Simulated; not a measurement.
# Ca3Si6Ag2, a composed functional: a self-consistent calculation at fixed positions

Program: an electronic-structure code (development build), plane waves with its own PAW datasets. The cell is a crystal's, with a point defect. It was generated, and needn't be a real material.

## Input

Lengths are in Å, energies in eV and positions fractional. Keys for the starting density, mixing and convergence are left out.

```yaml
crystal:
  lattice:
    - [-4.021753, 6.961887, -0.000507]
    - [4.022915, 0.000366, 4.181577]
    - [4.026813, 6.964811, -0.003139]
  atoms:
    - { symbol: Ca, position: [0.749697, 0.567765, 0.219069] }
    - { symbol: Ca, position: [0.284466, 0.512316, 0.212962] }
    - { symbol: Ca, position: [0.779095, 0.521778, 0.728641] }
    - { symbol: Si, position: [0.814024, 0.983981, 0.33381] }
    - { symbol: Si, position: [0.112711, 0.942968, 0.706198] }
    - { symbol: Si, position: [0.721003, 0.009496, 0.125862] }
    - { symbol: Si, position: [0.343157, 0.010796, 0.835021] }
    - { symbol: Si, position: [0.144927, 0.954295, 0.174773] }
    - { symbol: Si, position: [0.857764, 0.024089, 0.818317] }
    - { symbol: Ag, position: [0.609137, 0.960574, 0.707218] }
    - { symbol: Ag, position: [0.374724, 0.016482, 0.29583] }
kpoints:
  mp_grid: { grid: [4, 4, 4], shift: [0.5, 0.5, 0.5] }
magnetization:
  spin_polarized: false
scf:
  occupations: { method: cold, width: 0.0514 }
  lower_state_search: "off"
hamiltonian:
  pseudopotentials: { kind: paw }
  xc: { exchange: r2scan, correlation: pbesol }
basis:
  ecutwfc: 500
```

## Result

- Free energy: -24547.2897 eV per cell, -2231.5718 eV per atom (its zero depends on the PAW datasets)
- Energy extrapolated to zero smearing: -24547.2893 eV per cell
- Valence electrons: 92
- k-points at the start of the run: 32
- Spin: not polarised

Electrons near each atom are the smooth valence density's integral over a sphere (radii in Å: Ca 1.40, Si 1.40, Ag 1.40). The spheres may overlap, only waves up to 11 Å⁻¹ are summed, and the values aren't ionic charges.

| Atom | Electrons |
|---|---|
| Ca 1 | 8.64 |
| Ca 2 | 8.47 |
| Ca 3 | 8.49 |
| Si 4 | 3.57 |
| Si 5 | 3.62 |
| Si 6 | 3.93 |
| Si 7 | 4.03 |
| Si 8 | 3.63 |
| Si 9 | 3.95 |
| Ag 10 | 18.55 |
| Ag 11 | 18.30 |

Long-wave Fourier components of the smooth valence density, as its integral over the cell times exp(-iG·r), in electrons:

| h k l | d, Å | Re | Im |
|---|---|---|---|
| 1 0 1 | 6.963 | -20.4 | 1.44 |
| 0 0 1 | 5.357 | -3.12 | -6.76 |
| 1 0 0 | 5.354 | -20.1 | 7.85 |
| 0 1 1 | 5.353 | -9.84 | 6.84 |
| 1 -1 0 | 5.353 | -13.2 | -6.77 |
| 0 1 0 | 4.183 | 22.0 | 7.69 |
| 1 -1 -1 | 4.024 | 17.6 | 5.11 |
| 1 0 2 | 3.626 | 25.9 | -5.10 |
| 1 1 2 | 3.624 | 26.6 | 8.23 |
| 2 -1 1 | 3.624 | 28.2 | -3.17 |
| 2 0 1 | 3.623 | 21.4 | 10.9 |
| 1 -1 1 | 3.587 | -7.66 | -2.17 |
| 1 1 1 | 3.585 | 0.56 | -0.69 |
| 0 1 2 | 3.485 | -6.33 | 1.61 |

This state isn't known to be the ground state.
